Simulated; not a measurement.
# KBr, r2SCAN: a self-consistent calculation at fixed positions

Program: an electronic-structure code (development build), plane waves with its own PAW datasets. The cell is a known structure type with other elements put in, then strained and with its atoms displaced. It was generated, and needn't be a real material.

## Input

Lengths are in Å, energies in eV and positions fractional. Keys for the starting density, mixing and convergence are left out.

```yaml
crystal:
  lattice:
    - [-0.023465, 3.28383, 3.295136]
    - [3.314741, -0.032901, 3.304572]
    - [3.324561, 3.303086, -0.04272]
  atoms:
    - { symbol: K, position: [0.015418, 0.983863, 0.015102] }
    - { symbol: Br, position: [0.443766, 0.531019, 0.526958] }
kpoints:
  mp_grid: { grid: [5, 5, 5], shift: [0.5, 0.5, 0.0] }
magnetization:
  spin_polarized: false
scf:
  occupations: { method: fermi_dirac }
  lower_state_search: "off"
hamiltonian:
  pseudopotentials: { kind: paw }
  xc: r2scan
basis:
  ecutwfc: 500
```

## Result

- Free energy: -4339.2598 eV per cell, -2169.6299 eV per atom (its zero depends on the PAW datasets)
- Energy extrapolated to zero smearing: -4339.2598 eV per cell
- Valence electrons: 16
- k-points at the start of the run: 63
- Spin: not polarised

Electrons near each atom are the smooth valence density's integral over a sphere (radii in Å: K 1.40, Br 1.40). The spheres may overlap, only waves up to 11 Å⁻¹ are summed, and the values aren't ionic charges.

| Atom | Electrons |
|---|---|
| K 1 | 7.83 |
| Br 2 | 6.13 |

Long-wave Fourier components of the smooth valence density, as its integral over the cell times exp(-iG·r), in electrons:

| h k l | d, Å | Re | Im |
|---|---|---|---|
| 0 0 1 | 3.862 | 1.88 | 0.14 |
| 0 1 0 | 3.847 | 1.91 | 1.44 |
| 1 0 0 | 3.832 | 2.10 | -2.05 |
| 1 1 1 | 3.796 | 1.85 | -0.50 |
| 0 1 1 | 3.331 | 8.77 | -1.22 |
| 1 1 0 | 3.321 | 8.93 | 0.57 |
| 1 0 1 | 3.310 | 8.77 | -0.40 |
| 1 0 -1 | 2.364 | 5.21 | 0.77 |
| 0 1 -1 | 2.363 | 5.34 | 0.71 |
| 1 -1 0 | 2.353 | 5.07 | 0.04 |
| 1 1 2 | 2.343 | 5.23 | -0.97 |
| 1 2 1 | 2.340 | 5.28 | -0.27 |
| 2 1 1 | 2.326 | 5.09 | -0.21 |
| 1 1 -1 | 2.016 | 2.27 | 0.05 |

This state isn't known to be the ground state.
